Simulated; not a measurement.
# Ge4Ba2Al4N, a composed functional: a self-consistent calculation at fixed positions

Program: an electronic-structure code (development build), plane waves with its own PAW datasets. The cell is a crystal's, with a point defect. It was generated, and needn't be a real material.

## Input

Lengths are in Å, energies in eV and positions fractional. Keys for the starting density, mixing and convergence are left out.

```yaml
crystal:
  lattice:
    - [-0.022394, 8.35014, 0.009382]
    - [4.159787, -0.011197, 0.001545]
    - [2.071811, 2.074397, -6.689332]
  atoms:
    - { symbol: Ge, position: [0.180747, 0.355806, 0.276248] }
    - { symbol: Ge, position: [0.671937, 0.368904, 0.268718] }
    - { symbol: Ge, position: [0.320072, 0.654922, 0.726258] }
    - { symbol: Ge, position: [0.81998, 0.652047, 0.719814] }
    - { symbol: Ba, position: [0.002612, 0.013079, 0.990768] }
    - { symbol: Ba, position: [0.506021, 0.995076, 0.996885] }
    - { symbol: Al, position: [0.375962, 0.244561, 0.495097] }
    - { symbol: Al, position: [0.88439, 0.242634, 0.498975] }
    - { symbol: Al, position: [0.126187, 0.741961, 0.499023] }
    - { symbol: Al, position: [0.632339, 0.755809, 0.49058] }
    - { symbol: "N", position: [0.088179, 0.164019, 0.553649] }
kpoints:
  mp_grid: { grid: [3, 5, 3], shift: [0.0, 0.0, 0.0] }
magnetization:
  spin_polarized: false
scf:
  occupations: { method: methfessel_paxton, width: 0.0478 }
  lower_state_search: "off"
hamiltonian:
  pseudopotentials: { kind: paw }
  xc:
    exchange: { pbe: { weight: 1.0, kappa: 1.025, mu: 0.1514 } }
    correlation: { pbe: { weight: 1.0, beta: 0.0597 } }
basis:
  ecutwfc: 420
```

## Result

- Free energy: -31328.3057 eV per cell, -2848.0278 eV per atom (its zero depends on the PAW datasets)
- Energy extrapolated to zero smearing: -31328.3053 eV per cell
- Valence electrons: 93
- k-points at the start of the run: 23
- Spin: not polarised

Electrons near each atom are the smooth valence density's integral over a sphere (radii in Å: Ge 1.40, Ba 1.40, Al 1.40, N 1.02). The spheres may overlap, only waves up to 11 Å⁻¹ are summed, and the values aren't ionic charges.

| Atom | Electrons |
|---|---|
| Ge 1 | 13.46 |
| Ge 2 | 13.11 |
| Ge 3 | 13.10 |
| Ge 4 | 13.14 |
| Ba 5 | 7.35 |
| Ba 6 | 7.35 |
| Al 7 | 2.25 |
| Al 8 | 2.62 |
| Al 9 | 2.62 |
| Al 10 | 2.19 |
| N 11 | 5.06 |

Long-wave Fourier components of the smooth valence density, as its integral over the cell times exp(-iG·r), in electrons:

| h k l | d, Å | Re | Im |
|---|---|---|---|
| 1 0 0 | 7.976 | 3.54 | -2.65 |
| 0 0 1 | 6.692 | -5.53 | 1.90 |
| 1 0 1 | 6.090 | -3.46 | 4.88 |
| 1 0 -1 | 4.512 | -4.49 | 0.22 |
| 2 0 0 | 3.988 | -15.5 | -4.74 |
| 2 0 1 | 3.983 | -20.6 | 2.62 |
| 0 1 0 | 3.973 | -14.8 | -2.27 |
| 0 1 1 | 3.971 | -21.3 | 5.11 |
| 1 -1 0 | 3.695 | 4.68 | 1.76 |
| 1 1 1 | 3.679 | 2.23 | 3.48 |
| 1 0 2 | 3.474 | 3.60 | -3.06 |
| 1 -1 -1 | 3.443 | -2.43 | -0.90 |
| 1 1 0 | 3.432 | -0.10 | -4.58 |
| 0 0 2 | 3.346 | -25.5 | -2.82 |

This state isn't known to be the ground state.
